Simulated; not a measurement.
# Au3B8Cd2, PBEsol: a self-consistent calculation at fixed positions

Program: an electronic-structure code (development build), plane waves with its own PAW datasets. The cell is a known structure type with other elements put in, at an estimated volume. It was generated, and needn't be a real material.

## Input

Lengths are in Å, energies in eV and positions fractional. Keys for the starting density, mixing and convergence are left out.

```yaml
crystal:
  lattice:
    - [0.0, 5.902791, 0.0]
    - [5.491181, -2.951395, 0.0]
    - [1.674033, 0.0, -4.724692]
  atoms:
    - { symbol: Au, position: [0.261, 0.0, 0.0] }
    - { symbol: Au, position: [0.739, 0.0, 0.0] }
    - { symbol: B, position: [0.082, 0.164, 0.101] }
    - { symbol: B, position: [0.918, 0.836, 0.899] }
    - { symbol: Au, position: [0.0, 0.0, 0.5] }
    - { symbol: B, position: [0.324, 0.182, 0.61] }
    - { symbol: B, position: [0.142, 0.818, 0.39] }
    - { symbol: B, position: [0.676, 0.818, 0.39] }
    - { symbol: B, position: [0.858, 0.182, 0.61] }
    - { symbol: Cd, position: [0.7202, 0.4404, 0.343] }
    - { symbol: Cd, position: [0.2798, 0.5596, 0.657] }
    - { symbol: B, position: [0.601, 0.202, 0.066] }
    - { symbol: B, position: [0.399, 0.798, 0.934] }
kpoints:
  mp_grid: { grid: [4, 4, 4], shift: [0.0, 0.0, 0.0] }
magnetization:
  spin_polarized: false
scf:
  occupations: { method: fermi_dirac }
  lower_state_search: "off"
hamiltonian:
  pseudopotentials: { kind: paw }
  xc: pbesol
basis:
  ecutwfc: 420
```

## Result

- Free energy: -56577.9038 eV per cell, -4352.1464 eV per atom (its zero depends on the PAW datasets)
- Energy extrapolated to zero smearing: -56577.8167 eV per cell
- Valence electrons: 121
- k-points at the start of the run: 24
- Spin: not polarised

Electrons near each atom are the smooth valence density's integral over a sphere (radii in Å: Au 1.40, B 1.15, Cd 1.40). The spheres may overlap, only waves up to 11 Å⁻¹ are summed, and the values aren't ionic charges.

| Atom | Electrons |
|---|---|
| Au 1 | 19.65 |
| Au 2 | 19.65 |
| B 3 | 3.69 |
| B 4 | 3.69 |
| Au 5 | 19.71 |
| B 6 | 3.44 |
| B 7 | 3.44 |
| B 8 | 3.44 |
| B 9 | 3.44 |
| Cd 10 | 19.09 |
| Cd 11 | 19.09 |
| B 12 | 3.33 |
| B 13 | 3.33 |

Long-wave Fourier components of the smooth valence density, as its integral over the cell times exp(-iG·r), in electrons:

| h k l | d, Å | Re | Im |
|---|---|---|---|
| 0 1 0 | 5.176 | 22.9 | 0.00 |
| 1 0 0 | 5.128 | 8.33 | 0.00 |
| 1 -1 0 | 5.128 | 8.33 | 0.00 |
| 0 0 1 | 4.725 | -2.41 | 0.00 |
| 0 1 1 | 4.271 | 22.5 | 0.00 |
| 1 0 1 | 3.802 | 12.1 | 0.00 |
| 1 -1 -1 | 3.802 | 12.1 | 0.00 |
| 1 0 -1 | 3.219 | -34.6 | 0.00 |
| 1 -1 1 | 3.219 | -34.6 | 0.00 |
| 0 1 -1 | 3.023 | 33.2 | 0.00 |
| 1 1 0 | 2.979 | 25.1 | 0.00 |
| 1 -2 0 | 2.979 | 25.1 | 0.00 |
| 2 -1 0 | 2.951 | 15.4 | 0.00 |
| 1 1 1 | 2.930 | -38.7 | 0.00 |

This state isn't known to be the ground state.
